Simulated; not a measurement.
# RbSb3Zn4, LDA: a self-consistent calculation at fixed positions

Program: an electronic-structure code (development build), plane waves with its own PAW datasets. The cell is a known structure type with other elements put in, then strained and with its atoms displaced. It was generated, and needn't be a real material.

## Input

Lengths are in Å, energies in eV and positions fractional. Keys for the starting density, mixing and convergence are left out.

```yaml
crystal:
  lattice:
    - [4.195185, -0.049242, -0.023292]
    - [-0.049242, 4.430431, 0.038098]
    - [-0.05891, 0.096357, 10.67457]
  atoms:
    - { symbol: Rb, position: [0.956141, 0.002438, 0.502545] }
    - { symbol: Sb, position: [0.501229, 0.460191, 0.269669] }
    - { symbol: Sb, position: [0.48892, 0.510081, 0.727504] }
    - { symbol: Sb, position: [0.017478, 0.995659, 0.008119] }
    - { symbol: Zn, position: [0.99743, 0.528624, 0.139861] }
    - { symbol: Zn, position: [0.482609, 0.01558, 0.160802] }
    - { symbol: Zn, position: [0.988076, 0.508855, 0.8542] }
    - { symbol: Zn, position: [0.516886, 0.000828, 0.842167] }
kpoints:
  mp_grid: { grid: [4, 4, 2], shift: [0.5, 0.5, 0.0] }
magnetization:
  spin_polarized: false
scf:
  occupations: { method: gaussian, width: 0.2465 }
  lower_state_search: "off"
hamiltonian:
  pseudopotentials: { kind: paw }
  xc: lda
basis:
  ecutwfc: 420
```

## Result

- Free energy: -35163.3539 eV per cell, -4395.4192 eV per atom (its zero depends on the PAW datasets)
- Energy extrapolated to zero smearing: -35163.3363 eV per cell
- Valence electrons: 102
- k-points at the start of the run: 16
- Spin: not polarised

Electrons near each atom are the smooth valence density's integral over a sphere (radii in Å: Rb 1.40, Sb 1.40, Zn 1.40). The spheres may overlap, only waves up to 11 Å⁻¹ are summed, and the values aren't ionic charges.

| Atom | Electrons |
|---|---|
| Rb 1 | 7.45 |
| Sb 2 | 13.46 |
| Sb 3 | 13.42 |
| Sb 4 | 13.41 |
| Zn 5 | 11.54 |
| Zn 6 | 11.57 |
| Zn 7 | 11.45 |
| Zn 8 | 11.40 |

Long-wave Fourier components of the smooth valence density, as its integral over the cell times exp(-iG·r), in electrons:

| h k l | d, Å | Re | Im |
|---|---|---|---|
| 0 0 1 | 10.673 | 29.1 | -0.49 |
| 0 0 2 | 5.336 | -18.4 | -1.91 |
| 0 1 0 | 4.429 | -5.19 | -0.60 |
| 1 0 0 | 4.194 | -5.74 | 0.52 |
| 0 1 1 | 4.116 | 3.48 | 0.40 |
| 0 1 -1 | 4.066 | 9.99 | 2.68 |
| 1 0 -1 | 3.918 | 11.4 | -1.94 |
| 1 0 1 | 3.889 | 8.50 | -2.15 |
| 0 0 3 | 3.558 | -21.7 | -1.51 |
| 0 1 2 | 3.438 | 31.1 | 1.41 |
| 0 1 -2 | 3.379 | 28.4 | 2.47 |
| 1 0 -2 | 3.315 | 38.5 | 1.75 |
| 1 0 2 | 3.280 | 33.2 | -0.48 |
| 1 -1 0 | 3.080 | -2.69 | -4.85 |

This state isn't known to be the ground state.
